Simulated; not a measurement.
# Ba2F4, PBE: a self-consistent calculation at fixed positions

Program: an electronic-structure code (development build), plane waves with its own PAW datasets. The cell is strained, with displaced atoms. It was generated, and needn't be a real material.

## Input

Lengths are in Å, energies in eV and positions fractional. Keys for the starting density, mixing and convergence are left out.

```yaml
crystal:
  lattice:
    - [-3.174758, -0.008133, 3.258958]
    - [3.080934, 0.00532, 3.165134]
    - [0.013452, 6.228154, -0.002813]
  atoms:
    - { symbol: Ba, position: [0.933535, 0.061484, 0.022421] }
    - { symbol: Ba, position: [0.404088, 0.547799, 0.485462] }
    - { symbol: F, position: [0.952785, 0.489502, 0.232457] }
    - { symbol: F, position: [0.538172, 0.037709, 0.721158] }
    - { symbol: F, position: [0.088669, 0.487394, 0.796955] }
    - { symbol: F, position: [0.52752, 0.043332, 0.262258] }
kpoints:
  mp_grid: { grid: [4, 4, 3], shift: [0.5, 0.5, 0.0] }
magnetization:
  spin_polarized: false
scf:
  occupations: { method: fermi_dirac }
  lower_state_search: "off"
hamiltonian:
  pseudopotentials: { kind: paw }
  xc: pbe
basis:
  ecutwfc: 420
```

## Result

- Free energy: -15143.7659 eV per cell, -2523.9610 eV per atom (its zero depends on the PAW datasets)
- Energy extrapolated to zero smearing: -15143.7659 eV per cell
- Valence electrons: 48
- k-points at the start of the run: 24
- Spin: not polarised

Electrons near each atom are the smooth valence density's integral over a sphere (radii in Å: Ba 1.40, F 0.96). The spheres may overlap, only waves up to 11 Å⁻¹ are summed, and the values aren't ionic charges.

| Atom | Electrons |
|---|---|
| Ba 1 | 7.46 |
| Ba 2 | 7.38 |
| F 3 | 6.73 |
| F 4 | 6.69 |
| F 5 | 6.71 |
| F 6 | 6.72 |

Long-wave Fourier components of the smooth valence density, as its integral over the cell times exp(-iG·r), in electrons:

| h k l | d, Å | Re | Im |
|---|---|---|---|
| 0 0 1 | 6.228 | 0.98 | -1.98 |
| 1 0 0 | 4.548 | -0.45 | 0.17 |
| 0 1 0 | 4.415 | -0.49 | -4.65 |
| 1 0 -1 | 3.679 | 7.46 | 4.40 |
| 1 0 1 | 3.667 | 16.4 | 2.53 |
| 0 1 1 | 3.606 | 4.51 | -2.85 |
| 0 1 -1 | 3.598 | 5.03 | -2.88 |
| 1 1 0 | 3.211 | -13.2 | 7.08 |
| 1 -1 0 | 3.127 | -16.5 | 7.21 |
| 0 0 2 | 3.114 | -14.0 | 0.45 |
| 1 1 -1 | 2.855 | 3.75 | -0.78 |
| 1 1 1 | 2.853 | -4.88 | -1.10 |
| 1 -1 -1 | 2.799 | 4.10 | -0.05 |
| 1 -1 1 | 2.790 | -4.44 | 1.18 |

This state isn't known to be the ground state.
